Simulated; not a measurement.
# SnTl2Cl5, PBE: a self-consistent calculation at fixed positions

Program: an electronic-structure code (development build), plane waves with its own PAW datasets. The cell is a crystal's, with a point defect. It was generated, and needn't be a real material.

## Input

Lengths are in Å, energies in eV and positions fractional. Keys for the starting density, mixing and convergence are left out.

```yaml
crystal:
  lattice:
    - [-0.034463, 4.958714, 4.744657]
    - [4.955464, -0.201843, 4.912037]
    - [4.832881, 5.003511, -0.07926]
  atoms:
    - { symbol: Sn, position: [0.942645, 0.034739, 0.037376] }
    - { symbol: Tl, position: [0.259118, 0.233986, 0.221584] }
    - { symbol: Tl, position: [0.74666, 0.752023, 0.751639] }
    - { symbol: Cl, position: [0.754297, 0.264604, 0.208427] }
    - { symbol: Cl, position: [0.277055, 0.722993, 0.247824] }
    - { symbol: Cl, position: [0.217109, 0.747348, 0.76313] }
    - { symbol: Cl, position: [0.763442, 0.266337, 0.737635] }
    - { symbol: Cl, position: [0.24135, 0.264514, 0.759287] }
kpoints:
  mp_grid: { grid: [3, 3, 3], shift: [0.5, 0.5, 0.5] }
magnetization:
  spin_polarized: false
scf:
  occupations: { method: fermi_dirac }
  lower_state_search: "off"
hamiltonian:
  pseudopotentials: { kind: paw }
  xc: pbe
basis:
  ecutwfc: 420
```

## Result

- Free energy: -34314.7561 eV per cell, -4289.3445 eV per atom (its zero depends on the PAW datasets)
- Energy extrapolated to zero smearing: -34314.7044 eV per cell
- Valence electrons: 75
- k-points at the start of the run: 14
- Spin: not polarised

Electrons near each atom are the smooth valence density's integral over a sphere (radii in Å: Sn 1.40, Tl 1.40, Cl 1.28). The spheres may overlap, only waves up to 11 Å⁻¹ are summed, and the values aren't ionic charges.

| Atom | Electrons |
|---|---|
| Sn 1 | 12.59 |
| Tl 2 | 11.09 |
| Tl 3 | 11.08 |
| Cl 4 | 6.54 |
| Cl 5 | 6.13 |
| Cl 6 | 6.13 |
| Cl 7 | 6.21 |
| Cl 8 | 6.19 |

Long-wave Fourier components of the smooth valence density, as its integral over the cell times exp(-iG·r), in electrons:

| h k l | d, Å | Re | Im |
|---|---|---|---|
| 0 1 0 | 5.904 | 9.81 | -8.26 |
| 0 0 1 | 5.714 | 15.1 | 3.70 |
| 1 0 0 | 5.645 | 11.1 | -1.86 |
| 1 1 1 | 5.598 | 9.27 | -7.07 |
| 1 0 1 | 5.075 | -3.66 | 2.91 |
| 0 1 1 | 4.909 | -4.04 | -7.74 |
| 1 1 0 | 4.863 | 7.23 | 0.81 |
| 0 1 -1 | 3.601 | 20.9 | -1.31 |
| 1 -1 0 | 3.584 | 11.0 | 4.93 |
| 1 2 1 | 3.484 | 19.7 | -0.62 |
| 1 1 2 | 3.476 | 11.4 | -2.46 |
| 2 1 1 | 3.428 | 19.8 | 7.34 |
| 1 0 -1 | 3.426 | 19.0 | 1.53 |
| 1 -1 1 | 3.114 | 8.25 | 6.14 |

This state isn't known to be the ground state.
